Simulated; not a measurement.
# Y2Se6Ag2Ba2, PBE: a self-consistent calculation at fixed positions

Program: an electronic-structure code (development build), plane waves with its own PAW datasets. The cell is disordered. It was generated, and needn't be a real material.

## Input

Lengths are in Å, energies in eV and positions fractional. Keys for the starting density, mixing and convergence are left out.

```yaml
crystal:
  lattice:
    - [8.186639, -0.008226, -0.365009]
    - [0.739793, 6.936486, 0.725182]
    - [-0.034648, -0.002374, 5.972406]
  atoms:
    - { symbol: "Y", position: [0.874003, 0.400181, 0.748035] }
    - { symbol: "Y", position: [0.184468, 0.131142, 0.514496] }
    - { symbol: Se, position: [0.226528, 0.912767, 0.98439] }
    - { symbol: Se, position: [0.235623, 0.360492, 0.914463] }
    - { symbol: Se, position: [0.17526, 0.557287, 0.250683] }
    - { symbol: Se, position: [0.703609, 0.844535, 0.587533] }
    - { symbol: Ag, position: [0.124568, 0.701556, 0.653335] }
    - { symbol: Ag, position: [0.61667, 0.677452, 0.978287] }
    - { symbol: Se, position: [0.507672, 0.13452, 0.908563] }
    - { symbol: Se, position: [0.467064, 0.900605, 0.278935] }
    - { symbol: Ba, position: [0.542143, 0.33922, 0.362687] }
    - { symbol: Ba, position: [0.865897, 0.98737, 0.147927] }
kpoints:
  mp_grid: { grid: [3, 3, 3], shift: [0.5, 0.0, 0.5] }
magnetization:
  spin_polarized: false
scf:
  occupations: { method: fermi_dirac }
  lower_state_search: "off"
hamiltonian:
  pseudopotentials: { kind: paw }
  xc: pbe
basis:
  ecutwfc: 420
```

## Result

- Free energy: -67595.2737 eV per cell, -5632.9395 eV per atom (its zero depends on the PAW datasets)
- Energy extrapolated to zero smearing: -67595.1254 eV per cell
- Valence electrons: 176
- k-points at the start of the run: 14
- Spin: not polarised

Electrons near each atom are the smooth valence density's integral over a sphere (radii in Å: Y 1.40, Se 1.40, Ag 1.40, Ba 1.40). The spheres may overlap, only waves up to 11 Å⁻¹ are summed, and the values aren't ionic charges.

| Atom | Electrons |
|---|---|
| Y 1 | 8.75 |
| Y 2 | 8.77 |
| Se 3 | 15.03 |
| Se 4 | 15.01 |
| Se 5 | 14.92 |
| Se 6 | 14.96 |
| Ag 7 | 18.00 |
| Ag 8 | 18.00 |
| Se 9 | 15.00 |
| Se 10 | 15.04 |
| Ba 11 | 7.41 |
| Ba 12 | 7.42 |

Long-wave Fourier components of the smooth valence density, as its integral over the cell times exp(-iG·r), in electrons:

| h k l | d, Å | Re | Im |
|---|---|---|---|
| 1 0 0 | 8.139 | -16.2 | -25.5 |
| 0 1 0 | 6.938 | 8.84 | 25.6 |
| 0 0 1 | 5.930 | 21.7 | 10.0 |
| 1 1 0 | 5.579 | -28.2 | 9.12 |
| 1 -1 0 | 5.024 | -12.3 | 5.55 |
| 1 0 -1 | 4.939 | -12.1 | -22.2 |
| 0 1 1 | 4.769 | 3.40 | -12.0 |
| 1 0 1 | 4.659 | -23.5 | 3.61 |
| 0 1 -1 | 4.285 | -4.41 | -1.81 |
| 1 1 1 | 4.158 | -3.54 | -19.5 |
| 1 -1 -1 | 4.074 | -8.48 | -9.03 |
| 2 0 0 | 4.069 | -17.8 | -45.1 |
| 1 1 -1 | 3.975 | 0.92 | -5.21 |
| 2 1 0 | 3.684 | 39.4 | 5.71 |

This state isn't known to be the ground state.
